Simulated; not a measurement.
# Fe2O4H2, PBE0: a self-consistent calculation at fixed positions

Program: an electronic-structure code (development build), plane waves with its own PAW datasets. The cell is strained, with displaced atoms. It was generated, and needn't be a real material.

## Input

Lengths are in Å, energies in eV and positions fractional. Keys for the starting density, mixing and convergence are left out.

```yaml
crystal:
  lattice:
    - [5.007494, 0.00529, 0.003127]
    - [0.004749, 4.521817, -0.002789]
    - [0.001896, -0.001884, 3.048897]
  atoms:
    - { symbol: Fe, position: [0.007445, 0.270156, 0.032786] }
    - { symbol: Fe, position: [0.496989, 0.716627, 0.515191] }
    - { symbol: O, position: [0.348241, 0.472774, 0.022425] }
    - { symbol: O, position: [0.858468, 0.532998, 0.4952] }
    - { symbol: O, position: [0.630417, 0.018673, 0.991034] }
    - { symbol: O, position: [0.128886, 0.001009, 0.49457] }
    - { symbol: H, position: [0.518632, 0.222201, 0.995045] }
    - { symbol: H, position: [0.033115, 0.781487, 0.48653] }
kpoints:
  mp_grid: { grid: [2, 3, 4], shift: [0, 0, 0] }
magnetization:
  spin_polarized: false
scf:
  occupations: { method: fermi_dirac }
hamiltonian:
  pseudopotentials: { kind: paw }
  xc: pbe0
basis:
  ecutwfc: 420
```

## Result

The hybrid ran on the mesh above. Its free energy and density were then corrected to a 4×4×6 mesh, by adding the change that a PBE run showed between the two meshes.

- Free energy: -11254.4399 eV per cell, -1406.8050 eV per atom (its zero depends on the PAW datasets)
- Valence electrons: 58
- k-points at the start of the run: 14
- Spin: not polarised

Electrons near each atom are the smooth valence density's integral over a sphere (radii in Å: Fe 1.40, O 0.95, H 0.66). The spheres may overlap, only waves up to 11 Å⁻¹ are summed, and the values aren't ionic charges.

| Atom | Electrons |
|---|---|
| Fe 1 | 15.79 |
| Fe 2 | 15.64 |
| O 3 | 5.65 |
| O 4 | 5.66 |
| O 5 | 5.74 |
| O 6 | 5.76 |
| H 7 | 0.88 |
| H 8 | 0.83 |

Long-wave Fourier components of the smooth valence density, as its integral over the cell times exp(-iG·r), in electrons:

| h k l | d, Å | Re | Im |
|---|---|---|---|
| 1 0 0 | 5.008 | 0.27 | -1.10 |
| 0 1 0 | 4.522 | -3.99 | -0.61 |
| 1 1 0 | 3.360 | -0.40 | -20.6 |
| 1 -1 0 | 3.353 | 1.99 | 21.2 |
| 0 0 1 | 3.049 | -0.40 | -1.93 |
| 1 0 1 | 2.606 | 8.47 | -3.82 |
| 1 0 -1 | 2.603 | 9.92 | 2.47 |
| 0 1 -1 | 2.529 | 3.83 | -23.2 |
| 0 1 1 | 2.526 | -2.13 | -21.6 |
| 2 0 0 | 2.504 | 18.4 | -1.14 |
| 0 2 0 | 2.261 | -4.75 | -2.61 |
| 1 1 -1 | 2.258 | -3.28 | 10.5 |
| 1 1 1 | 2.258 | -5.05 | 11.0 |
| 1 -1 1 | 2.258 | -2.66 | 9.98 |

This state isn't known to be the ground state.
